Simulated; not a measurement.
# Mo3Na, LDA: a self-consistent calculation at fixed positions

Program: an electronic-structure code (development build), plane waves with its own PAW datasets. The cell is a known structure type with other elements put in, at an estimated volume. It was generated, and needn't be a real material.

## Input

Lengths are in Å, energies in eV and positions fractional. Keys for the starting density, mixing and convergence are left out.

```yaml
crystal:
  lattice:
    - [0.0, 3.560185, 3.560185]
    - [3.560185, 0.0, 3.560185]
    - [3.560185, 3.560185, 0.0]
  atoms:
    - { symbol: Mo, position: [0.5, 0.5, 0.5] }
    - { symbol: Na, position: [0.0, 0.0, 0.0] }
    - { symbol: Mo, position: [0.25, 0.25, 0.25] }
    - { symbol: Mo, position: [0.75, 0.75, 0.75] }
kpoints:
  mp_grid: { grid: [5, 5, 5], shift: [0.0, 0.0, 0.0] }
magnetization:
  spin_polarized: false
scf:
  occupations: { method: fermi_dirac, width: 0.1093 }
  lower_state_search: "off"
hamiltonian:
  pseudopotentials: { kind: paw }
  xc: lda
basis:
  ecutwfc: 420
```

## Result

- Free energy: -15987.7099 eV per cell, -3996.9275 eV per atom (its zero depends on the PAW datasets)
- Energy extrapolated to zero smearing: -15987.5777 eV per cell
- Valence electrons: 51
- k-points at the start of the run: 10
- Spin: not polarised

Electrons near each atom are the smooth valence density's integral over a sphere (radii in Å: Mo 1.40, Na 1.40). The spheres may overlap, only waves up to 11 Å⁻¹ are summed, and the values aren't ionic charges.

| Atom | Electrons |
|---|---|
| Mo 1 | 12.19 |
| Na 2 | 8.47 |
| Mo 3 | 12.14 |
| Mo 4 | 12.14 |

Long-wave Fourier components of the smooth valence density, as its integral over the cell times exp(-iG·r), in electrons:

| h k l | d, Å | Re | Im |
|---|---|---|---|
| 0 0 1 | 4.111 | -2.49 | 0.00 |
| 0 1 0 | 4.111 | -2.49 | 0.00 |
| 1 0 0 | 4.111 | -2.49 | 0.00 |
| 1 1 1 | 4.111 | -2.49 | 0.00 |
| 0 1 1 | 3.560 | -1.80 | 0.00 |
| 1 0 1 | 3.560 | -1.80 | 0.00 |
| 1 1 0 | 3.560 | -1.80 | 0.00 |
| 1 2 1 | 2.517 | 24.6 | 0.00 |
| 2 1 1 | 2.517 | 24.6 | 0.00 |
| 0 1 -1 | 2.517 | 24.6 | 0.00 |
| 1 0 -1 | 2.517 | 24.6 | 0.00 |
| 1 1 2 | 2.517 | 24.6 | 0.00 |
| 1 -1 0 | 2.517 | 24.6 | 0.00 |
| 0 1 2 | 2.147 | 0.81 | 0.00 |

This state isn't known to be the ground state.
